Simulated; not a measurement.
# C2B4Li4, a composed functional: a self-consistent calculation at fixed positions

Program: an electronic-structure code (development build), plane waves with its own PAW datasets. The cell is strained, with displaced atoms. It was generated, and needn't be a real material.

## Input

Lengths are in Å, energies in eV and positions fractional. Keys for the starting density, mixing and convergence are left out.

```yaml
crystal:
  lattice:
    - [4.148082, -0.000643, 0.003978]
    - [-0.000643, 4.140154, 0.00167]
    - [0.00683, 0.002867, 7.108322]
  atoms:
    - { symbol: C, position: [0.956439, 0.508001, 0.224918] }
    - { symbol: C, position: [0.543976, 0.987967, 0.769934] }
    - { symbol: B, position: [0.23609, 0.50931, 0.049983] }
    - { symbol: B, position: [0.482922, 0.690611, 0.957988] }
    - { symbol: B, position: [0.754188, 0.494431, 0.057529] }
    - { symbol: B, position: [0.502609, 0.28157, 0.961534] }
    - { symbol: Li, position: [0.958084, 0.961414, 0.519602] }
    - { symbol: Li, position: [0.489257, 0.498729, 0.465782] }
    - { symbol: Li, position: [0.532094, 0.985908, 0.202678] }
    - { symbol: Li, position: [0.997699, 0.528839, 0.796331] }
kpoints:
  mp_grid: { grid: [3, 3, 2], shift: [0, 0, 0] }
magnetization:
  spin_polarized: false
scf:
  occupations: { method: fermi_dirac, width: 0.0774 }
hamiltonian:
  pseudopotentials: { kind: paw }
  xc: { preset: r2scan0, exx: 0.32 }
basis:
  ecutwfc: 500
```

## Result

The hybrid ran on the mesh above. Its free energy and density were then corrected to a 4×4×3 mesh, by adding the change that an r2SCAN run showed between the two meshes.

- Free energy: -1941.7339 eV per cell, -194.1734 eV per atom (its zero depends on the PAW datasets)
- Valence electrons: 32
- k-points at the start of the run: 10
- Spin: not polarised

Electrons near each atom are the smooth valence density's integral over a sphere (radii in Å: C 1.06, B 1.15, Li 1.40). The spheres may overlap, only waves up to 11 Å⁻¹ are summed, and the values aren't ionic charges.

| Atom | Electrons |
|---|---|
| C 1 | 3.83 |
| C 2 | 3.42 |
| B 3 | 3.72 |
| B 4 | 3.80 |
| B 5 | 3.99 |
| B 6 | 3.59 |
| Li 7 | 2.48 |
| Li 8 | 2.38 |
| Li 9 | 2.91 |
| Li 10 | 2.91 |

Long-wave Fourier components of the smooth valence density, as its integral over the cell times exp(-iG·r), in electrons:

| h k l | d, Å | Re | Im |
|---|---|---|---|
| 0 0 1 | 7.108 | 7.62 | -0.59 |
| 1 0 0 | 4.148 | -3.85 | 2.37 |
| 0 1 0 | 4.140 | -5.12 | 1.44 |
| 1 0 1 | 3.586 | -2.84 | -2.14 |
| 1 0 -1 | 3.580 | -3.55 | 1.48 |
| 0 1 1 | 3.579 | -4.70 | 3.07 |
| 0 1 -1 | 3.576 | -4.06 | -3.66 |
| 0 0 2 | 3.554 | 0.80 | -0.48 |
| 1 -1 0 | 2.931 | -3.74 | 0.34 |
| 1 1 0 | 2.930 | -3.56 | 1.57 |
| 1 1 1 | 2.711 | -4.86 | -0.65 |
| 1 -1 1 | 2.710 | -5.14 | 0.00 |
| 1 -1 -1 | 2.709 | -3.85 | -0.26 |
| 1 1 -1 | 2.707 | -2.62 | -0.86 |

This state isn't known to be the ground state.
